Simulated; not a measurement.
# LiBa2OsO6, PBE: a self-consistent calculation at fixed positions

Program: an electronic-structure code (development build), plane waves with its own PAW datasets. The cell is strained, with displaced atoms. It was generated, and needn't be a real material.

## Input

Lengths are in Å, energies in eV and positions fractional. Keys for the starting density, mixing and convergence are left out.

```yaml
crystal:
  lattice:
    - [0.057914, 3.977932, 4.007034]
    - [4.17726, -0.016868, 4.081816]
    - [4.170637, 4.046092, -0.010246]
  atoms:
    - { symbol: Li, position: [0.495417, 0.503817, 0.496362] }
    - { symbol: Ba, position: [0.238715, 0.253908, 0.259994] }
    - { symbol: Ba, position: [0.755081, 0.744331, 0.748245] }
    - { symbol: Os, position: [0.005456, 0.996832, 0.989488] }
    - { symbol: O, position: [0.758472, 0.221715, 0.233855] }
    - { symbol: O, position: [0.234193, 0.752667, 0.230482] }
    - { symbol: O, position: [0.228342, 0.760452, 0.773111] }
    - { symbol: O, position: [0.76271, 0.238996, 0.762913] }
    - { symbol: O, position: [0.234908, 0.240914, 0.758091] }
    - { symbol: O, position: [0.772695, 0.763064, 0.233993] }
kpoints:
  mp_grid: { grid: [4, 4, 4], shift: [0.5, 0.5, 0.5] }
magnetization:
  spin_polarized: false
scf:
  occupations: { method: fermi_dirac }
  lower_state_search: "off"
hamiltonian:
  pseudopotentials: { kind: paw }
  xc: pbe
basis:
  ecutwfc: 420
```

## Result

- Free energy: -26898.6627 eV per cell, -2689.8663 eV per atom (its zero depends on the PAW datasets)
- Energy extrapolated to zero smearing: -26898.5827 eV per cell
- Valence electrons: 75
- k-points at the start of the run: 32
- Spin: not polarised

Electrons near each atom are the smooth valence density's integral over a sphere (radii in Å: Li 1.40, Ba 1.40, Os 1.40, O 0.95). The spheres may overlap, only waves up to 11 Å⁻¹ are summed, and the values aren't ionic charges.

| Atom | Electrons |
|---|---|
| Li 1 | 3.04 |
| Ba 2 | 7.39 |
| Ba 3 | 7.39 |
| Os 4 | 16.02 |
| O 5 | 5.66 |
| O 6 | 5.69 |
| O 7 | 5.70 |
| O 8 | 5.69 |
| O 9 | 5.67 |
| O 10 | 5.70 |

Long-wave Fourier components of the smooth valence density, as its integral over the cell times exp(-iG·r), in electrons:

| h k l | d, Å | Re | Im |
|---|---|---|---|
| 0 1 0 | 4.738 | 12.0 | 0.35 |
| 0 0 1 | 4.729 | 12.6 | 0.73 |
| 1 1 1 | 4.710 | 14.4 | 0.73 |
| 1 0 0 | 4.623 | 13.5 | -0.42 |
| 0 1 1 | 4.144 | 13.3 | 1.46 |
| 1 1 0 | 4.048 | 13.2 | 1.34 |
| 1 0 1 | 4.019 | 13.2 | 0.44 |
| 1 2 1 | 2.919 | 8.47 | 0.47 |
| 1 1 2 | 2.904 | 8.50 | -0.08 |
| 0 1 -1 | 2.883 | 7.99 | 0.69 |
| 1 0 -1 | 2.873 | 8.09 | -0.77 |
| 1 -1 0 | 2.867 | 7.98 | -0.10 |
| 2 1 1 | 2.823 | 7.91 | 1.11 |
| 1 2 2 | 2.502 | 4.43 | 0.80 |

This state isn't known to be the ground state.
